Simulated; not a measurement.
# Pb6Pu2, PBE +U: a self-consistent calculation at fixed positions

Program: an electronic-structure code (development build), plane waves with its own PAW datasets. The cell matches entry 1537741 of the Crystallography Open Database, at 1.044 times its volume per atom.

## Input

Lengths are in Å, energies in eV and positions fractional. Keys for the starting density, mixing and convergence are left out.

```yaml
crystal:
  lattice:
    - [4.87822359, 4.87822359, 0.0]
    - [4.87822359, -4.87822359, 0.0]
    - [0.0, 0.0, 4.87822359]
  atoms:
    - { symbol: Pb, position: [0.25, 0.75, 0.5] }
    - { symbol: Pb, position: [0.75, 0.25, 0.5] }
    - { symbol: Pb, position: [0.25, 0.25, 0.5] }
    - { symbol: Pb, position: [0.75, 0.75, 0.5] }
    - { symbol: Pb, position: [0.0, 0.5, 0.0] }
    - { symbol: Pb, position: [0.5, 0.0, 0.0] }
    - { symbol: Pu, position: [0.0, 0.0, 0.0], spin: 5.0 }
    - { symbol: Pu, position: [0.5, 0.5, 0.0], spin: -5.0 }
kpoints:
  mp_grid: { grid: [3, 3, 4], shift: [0.5, 0.5, 0.0] }
magnetization:
  spin_polarized: true
scf:
  occupations: { method: methfessel_paxton, width: 0.029 }
hamiltonian:
  pseudopotentials: { kind: paw }
  xc: pbe
  hubbard:
    projectors: all-electron-ortho-atomic
    sites: [{ species: Pu, l: f, u_eff: 7.05 }]
basis:
  ecutwfc: 420
```

## Result

- Free energy: -101580.8598 eV per cell, -12697.6075 eV per atom (its zero depends on the PAW datasets)
- Energy extrapolated to zero smearing: -101580.8600 eV per cell
- Valence electrons: 116
- k-points at the start of the run: 19 (the crystal's symmetry wasn't imposed)
- Spin: collinear
- Total spin moment of the cell: about 0.0 μB

Electrons near each atom are the smooth valence density's integral over a sphere (radii in Å: Pb 1.40, Pu 1.40). The spheres may overlap, only waves up to 11 Å⁻¹ are summed, and the values aren't ionic charges. The spin moments are the program's own, from other spheres that don't overlap.

| Atom | Electrons | Spin moment, μB |
|---|---|---|
| Pb 1 | 12.05 | 0.00 |
| Pb 2 | 12.05 | 0.00 |
| Pb 3 | 12.05 | 0.00 |
| Pb 4 | 12.05 | 0.00 |
| Pb 5 | 12.08 | 0.00 |
| Pb 6 | 12.08 | 0.00 |
| Pu 7 | 13.12 | 5.12 |
| Pu 8 | 13.12 | -5.12 |

Long-wave Fourier components of the smooth valence density, as the integral over the cell of the density times exp(-iG·r), in electrons:

| h k l | d, Å | Re | Im |
|---|---|---|---|
| 1 1 0 | 4.878 | 1.45 | 0.00 |
| 0 0 1 | 4.878 | 1.58 | 0.00 |
| 1 -1 0 | 4.878 | 1.45 | 0.00 |
| 0 2 0 | 3.449 | 0.19 | 0.00 |
| 1 1 1 | 3.449 | 0.17 | 0.00 |
| 1 1 -1 | 3.449 | 0.17 | 0.00 |
| 1 -1 1 | 3.449 | 0.17 | 0.00 |
| 1 -1 -1 | 3.449 | 0.17 | 0.00 |
| 2 0 0 | 3.449 | 0.19 | 0.00 |
| 2 0 1 | 2.816 | 55.3 | 0.00 |
| 2 0 -1 | 2.816 | 55.3 | 0.00 |
| 0 2 1 | 2.816 | 55.3 | 0.00 |
| 0 2 -1 | 2.816 | 55.3 | 0.00 |
| 2 2 0 | 2.439 | 45.6 | 0.00 |

A later search on this cell and these settings reached a lower state, so the state above isn't the ground state. An open f shell has many self-consistent states, and a run often ends in a higher one.
